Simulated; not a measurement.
# C2Cl6F6Si2, PBE: a self-consistent calculation at fixed positions

Program: an electronic-structure code (development build), plane waves with its own PAW datasets. The cell is strained, with displaced atoms. It was generated, and needn't be a real material.

## Input

Lengths are in Å, energies in eV and positions fractional. Keys for the starting density, mixing and convergence are left out.

```yaml
crystal:
  lattice:
    - [5.982618, 4.727655, -0.082942]
    - [6.00854, -4.759824, -0.071588]
    - [0.386857, 0.00671, -6.219184]
  atoms:
    - { symbol: C, position: [0.351701, 0.363248, 0.233259] }
    - { symbol: C, position: [0.639534, 0.641788, 0.752482] }
    - { symbol: Cl, position: [0.296864, 0.950678, 0.195253] }
    - { symbol: Cl, position: [0.052345, 0.702542, 0.797988] }
    - { symbol: Cl, position: [0.699494, 0.055895, 0.803616] }
    - { symbol: Cl, position: [0.948667, 0.308782, 0.192434] }
    - { symbol: F, position: [0.369142, 0.372241, 0.031415] }
    - { symbol: F, position: [0.628486, 0.625615, 0.964565] }
    - { symbol: Cl, position: [0.16932, 0.173721, 0.633794] }
    - { symbol: Cl, position: [0.824265, 0.826657, 0.360787] }
    - { symbol: Si, position: [0.19843, 0.190316, 0.318015] }
    - { symbol: Si, position: [0.804637, 0.80815, 0.67931] }
    - { symbol: F, position: [0.518389, 0.293447, 0.314135] }
    - { symbol: F, position: [0.710112, 0.481661, 0.690871] }
    - { symbol: F, position: [0.479093, 0.707226, 0.683649] }
    - { symbol: F, position: [0.291085, 0.518674, 0.311501] }
kpoints:
  mp_grid: { grid: [3, 3, 3], shift: [0.0, 0.0, 0.5] }
magnetization:
  spin_polarized: false
scf:
  occupations: { method: fermi_dirac }
  lower_state_search: "off"
hamiltonian:
  pseudopotentials: { kind: paw }
  xc: pbe
basis:
  ecutwfc: 420
```

## Result

- Free energy: -13105.7956 eV per cell, -819.1122 eV per atom (its zero depends on the PAW datasets)
- Energy extrapolated to zero smearing: -13105.7956 eV per cell
- Valence electrons: 100
- k-points at the start of the run: 14
- Spin: not polarised

Electrons near each atom are the smooth valence density's integral over a sphere (radii in Å: C 1.06, Cl 1.28, F 0.96, Si 1.40). The spheres may overlap, only waves up to 11 Å⁻¹ are summed, and the values aren't ionic charges.

| Atom | Electrons |
|---|---|
| C 1 | 6.10 |
| C 2 | 6.07 |
| Cl 3 | 6.31 |
| Cl 4 | 6.29 |
| Cl 5 | 6.27 |
| Cl 6 | 6.26 |
| F 7 | 6.97 |
| F 8 | 6.90 |
| Cl 9 | 6.34 |
| Cl 10 | 6.33 |
| Si 11 | 4.48 |
| Si 12 | 4.39 |
| F 13 | 6.83 |
| F 14 | 6.92 |
| F 15 | 6.90 |
| F 16 | 6.92 |

Long-wave Fourier components of the smooth valence density, as its integral over the cell times exp(-iG·r), in electrons:

| h k l | d, Å | Re | Im |
|---|---|---|---|
| 0 1 0 | 7.453 | -15.0 | -0.12 |
| 1 0 0 | 7.412 | -14.2 | -0.20 |
| 0 0 1 | 6.214 | 0.74 | 0.11 |
| 1 1 0 | 5.979 | -2.75 | -0.12 |
| 0 1 1 | 4.881 | -23.9 | -0.45 |
| 1 0 1 | 4.880 | -23.8 | -0.16 |
| 1 -1 0 | 4.744 | 24.2 | 0.01 |
| 0 1 -1 | 4.671 | 14.5 | -0.68 |
| 1 0 -1 | 4.652 | 15.2 | 0.01 |
| 1 1 1 | 4.479 | 15.1 | 0.80 |
| 1 1 -1 | 4.156 | -13.4 | -0.69 |
| 1 -1 1 | 3.775 | -0.12 | -0.29 |
| 1 -1 -1 | 3.766 | -0.30 | 0.00 |
| 0 2 0 | 3.726 | -7.24 | 0.24 |

This state isn't known to be the ground state.
